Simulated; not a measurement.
# CdMgC2O6, PBE: a self-consistent calculation at fixed positions

Program: an electronic-structure code (development build), plane waves with its own PAW datasets. The cell is strained, with displaced atoms. It was generated, and needn't be a real material.

## Input

Lengths are in Å, energies in eV and positions fractional. Keys for the starting density, mixing and convergence are left out.

```yaml
crystal:
  lattice:
    - [2.411533, 4.193347, 0.055458]
    - [-2.498962, 4.243824, -0.092133]
    - [0.190225, -2.835499, 5.381037]
  atoms:
    - { symbol: Cd, position: [0.004753, 0.984792, 0.99955] }
    - { symbol: Mg, position: [0.470233, 0.512513, 0.495655] }
    - { symbol: C, position: [0.216116, 0.242725, 0.704523] }
    - { symbol: C, position: [0.742461, 0.742556, 0.243924] }
    - { symbol: O, position: [0.785535, 0.77734, 0.852639] }
    - { symbol: O, position: [0.31974, 0.771654, 0.84175] }
    - { symbol: O, position: [0.771349, 0.312933, 0.846528] }
    - { symbol: O, position: [0.227523, 0.236262, 0.174939] }
    - { symbol: O, position: [0.664772, 0.249357, 0.172369] }
    - { symbol: O, position: [0.234595, 0.684979, 0.155814] }
kpoints:
  mp_grid: { grid: [5, 5, 4], shift: [0.5, 0.5, 0.5] }
magnetization:
  spin_polarized: false
scf:
  occupations: { method: fermi_dirac }
  lower_state_search: "off"
hamiltonian:
  pseudopotentials: { kind: paw }
  xc: pbe
basis:
  ecutwfc: 420
```

## Result

- Free energy: -14047.8950 eV per cell, -1404.7895 eV per atom (its zero depends on the PAW datasets)
- Energy extrapolated to zero smearing: -14047.8109 eV per cell
- Valence electrons: 74
- k-points at the start of the run: 50
- Spin: not polarised

Electrons near each atom are the smooth valence density's integral over a sphere (radii in Å: Cd 1.40, Mg 1.40, C 1.06, O 0.95). The spheres may overlap, only waves up to 11 Å⁻¹ are summed, and the values aren't ionic charges.

| Atom | Electrons |
|---|---|
| Cd 1 | 22.36 |
| Mg 2 | 9.04 |
| C 3 | 2.80 |
| C 4 | 2.78 |
| O 5 | 5.86 |
| O 6 | 5.67 |
| O 7 | 5.49 |
| O 8 | 5.63 |
| O 9 | 5.54 |
| O 10 | 5.60 |

Long-wave Fourier components of the smooth valence density, as its integral over the cell times exp(-iG·r), in electrons:

| h k l | d, Å | Re | Im |
|---|---|---|---|
| 0 0 1 | 5.361 | 25.3 | -1.11 |
| 1 0 0 | 4.114 | 6.52 | -2.28 |
| 1 1 -1 | 4.088 | 5.97 | 0.34 |
| 0 1 0 | 4.077 | 5.65 | 1.93 |
| 0 1 -1 | 3.867 | 26.0 | 1.27 |
| 1 1 0 | 3.724 | 25.1 | 1.48 |
| 1 0 -1 | 3.654 | 25.3 | 0.31 |
| 1 0 1 | 2.977 | 15.2 | 3.26 |
| 1 1 -2 | 2.922 | 15.3 | 0.56 |
| 0 1 1 | 2.851 | 14.2 | 3.35 |
| 0 0 2 | 2.681 | 5.10 | 0.47 |
| 0 1 -2 | 2.643 | 13.8 | 2.59 |
| 1 1 1 | 2.548 | 13.7 | 0.58 |
| 1 0 -2 | 2.498 | 14.3 | -1.11 |

This state isn't known to be the ground state.
